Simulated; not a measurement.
# Se6PdTa2, PBE +U: a self-consistent calculation at fixed positions

Program: an electronic-structure code (development build), plane waves with its own PAW datasets. The cell is a known structure type with other elements put in, at an estimated volume. It was generated, and needn't be a real material.

## Input

Lengths are in Å, energies in eV and positions fractional. Keys for the starting density, mixing and convergence are left out.

```yaml
crystal:
  lattice:
    - [0.0, 3.47261944, 0.0]
    - [6.25485371, -1.73630972, 0.0]
    - [-1.66904357, 1.73630972, -9.53712719]
  atoms:
    - { symbol: Se, position: [0.01129, 0.78154, 0.75896] }
    - { symbol: Se, position: [0.98871, 0.21846, 0.24104] }
    - { symbol: Pd, position: [0.0, 0.0, 0.0], spin: 1.0 }
    - { symbol: Se, position: [0.78096, 0.68914, 0.12722] }
    - { symbol: Se, position: [0.21904, 0.31086, 0.87278] }
    - { symbol: Ta, position: [0.31514, 0.92395, 0.29367] }
    - { symbol: Ta, position: [0.68486, 0.07605, 0.70633] }
    - { symbol: Se, position: [0.34127, 0.22245, 0.53991] }
    - { symbol: Se, position: [0.65873, 0.77755, 0.46009] }
kpoints:
  mp_grid: { grid: [5, 3, 2], shift: [0.5, 0.5, 0.5] }
magnetization:
  spin_polarized: true
scf:
  occupations: { method: methfessel_paxton, width: 0.0126 }
hamiltonian:
  pseudopotentials: { kind: paw }
  xc: pbe
  hubbard:
    projectors: all-electron-atomic
    sites: [{ species: Pd, l: d, u_eff: 1.54 }]
basis:
  ecutwfc: 420
```

## Result

- Free energy: -59657.6413 eV per cell, -6628.6268 eV per atom (its zero depends on the PAW datasets)
- Energy extrapolated to zero smearing: -59657.6413 eV per cell
- Valence electrons: 140
- k-points at the start of the run: 15
- Spin: collinear, with every site's spin moment under 0.01 μB

Electrons near each atom are the smooth valence density's integral over a sphere (radii in Å: Se 1.40, Pd 1.40, Ta 1.40). The spheres may overlap, only waves up to 11 Å⁻¹ are summed, and the values aren't ionic charges.

| Atom | Electrons |
|---|---|
| Se 1 | 15.05 |
| Se 2 | 15.05 |
| Pd 3 | 17.40 |
| Se 4 | 15.09 |
| Se 5 | 15.09 |
| Ta 6 | 11.14 |
| Ta 7 | 11.14 |
| Se 8 | 15.07 |
| Se 9 | 15.07 |

Eigenvalues of the Hubbard occupation matrices (spin up; spin down):

- Pd 3 4d: 0.83 0.97 0.98 0.99 0.99; 0.83 0.97 0.98 0.99 0.99

Long-wave Fourier components of the smooth valence density, as its integral over the cell times exp(-iG·r), in electrons:

| h k l | d, Å | Re | Im |
|---|---|---|---|
| 0 0 1 | 9.537 | 4.06 | 0.00 |
| 0 1 0 | 6.161 | 35.0 | 0.00 |
| 0 1 -1 | 5.637 | -8.21 | 0.00 |
| 0 1 1 | 4.811 | 5.73 | 0.00 |
| 0 0 2 | 4.769 | -5.17 | 0.00 |
| 0 1 -2 | 4.131 | -4.56 | 0.00 |
| 0 1 2 | 3.491 | 5.06 | 0.00 |
| 1 0 0 | 3.319 | 21.7 | 0.00 |
| 1 -1 1 | 3.319 | 21.7 | 0.00 |
| 1 0 1 | 3.266 | 40.3 | 0.00 |
| 1 -1 0 | 3.266 | 40.3 | 0.00 |
| 0 0 3 | 3.179 | -14.5 | 0.00 |
| 0 2 -1 | 3.091 | 24.7 | 0.00 |
| 0 2 0 | 3.081 | -37.5 | 0.00 |

This state isn't known to be the ground state.
